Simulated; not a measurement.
# Sr4Tl4, PBE: a self-consistent calculation at fixed positions

Program: an electronic-structure code (development build), plane waves with its own PAW datasets. The cell is disordered. It was generated, and needn't be a real material.

## Input

Lengths are in Å, energies in eV and positions fractional. Keys for the starting density, mixing and convergence are left out.

```yaml
crystal:
  lattice:
    - [5.989592, 0.135034, 0.001961]
    - [0.651725, 7.084727, -0.506118]
    - [1.316175, -0.290376, 6.323959]
  atoms:
    - { symbol: Sr, position: [0.847944, 0.674439, 0.898755] }
    - { symbol: Sr, position: [0.000669, 0.281826, 0.499601] }
    - { symbol: Sr, position: [0.540577, 0.392792, 0.243774] }
    - { symbol: Sr, position: [0.095718, 0.094181, 0.963475] }
    - { symbol: Tl, position: [0.039947, 0.765638, 0.331317] }
    - { symbol: Tl, position: [0.452538, 0.95773, 0.284667] }
    - { symbol: Tl, position: [0.472048, 0.350329, 0.757722] }
    - { symbol: Tl, position: [0.356683, 0.727933, 0.636262] }
kpoints:
  mp_grid: { grid: [3, 3, 3], shift: [0.0, 0.5, 0.5] }
magnetization:
  spin_polarized: false
scf:
  occupations: { method: fermi_dirac }
  lower_state_search: "off"
hamiltonian:
  pseudopotentials: { kind: paw }
  xc: pbe
basis:
  ecutwfc: 420
```

## Result

- Free energy: -59953.3578 eV per cell, -7494.1697 eV per atom (its zero depends on the PAW datasets)
- Energy extrapolated to zero smearing: -59953.2702 eV per cell
- Valence electrons: 92
- k-points at the start of the run: 14
- Spin: not polarised

Electrons near each atom are the smooth valence density's integral over a sphere (radii in Å: Sr 1.40, Tl 1.40). The spheres may overlap, only waves up to 11 Å⁻¹ are summed, and the values aren't ionic charges.

| Atom | Electrons |
|---|---|
| Sr 1 | 8.06 |
| Sr 2 | 8.09 |
| Sr 3 | 8.11 |
| Sr 4 | 8.09 |
| Tl 5 | 11.33 |
| Tl 6 | 11.37 |
| Tl 7 | 11.39 |
| Tl 8 | 11.41 |

Long-wave Fourier components of the smooth valence density, as its integral over the cell times exp(-iG·r), in electrons:

| h k l | d, Å | Re | Im |
|---|---|---|---|
| 0 1 0 | 7.034 | -1.24 | 5.85 |
| 0 0 1 | 6.285 | -8.01 | -2.46 |
| 1 0 0 | 5.812 | -6.25 | -12.4 |
| 0 1 -1 | 4.998 | -2.41 | 8.04 |
| 1 0 1 | 4.817 | 4.46 | 4.36 |
| 1 1 0 | 4.814 | 8.47 | -1.43 |
| 0 1 1 | 4.426 | 6.70 | -16.1 |
| 1 -1 0 | 4.207 | 1.42 | -13.8 |
| 1 1 1 | 4.011 | -4.54 | 7.38 |
| 1 -1 1 | 3.938 | 7.96 | 0.30 |
| 1 0 -1 | 3.870 | 0.49 | 9.73 |
| 1 1 -1 | 3.657 | -6.74 | -4.20 |
| 0 2 0 | 3.517 | -16.1 | 9.16 |
| 0 2 -1 | 3.242 | 3.25 | 0.85 |

This state isn't known to be the ground state.
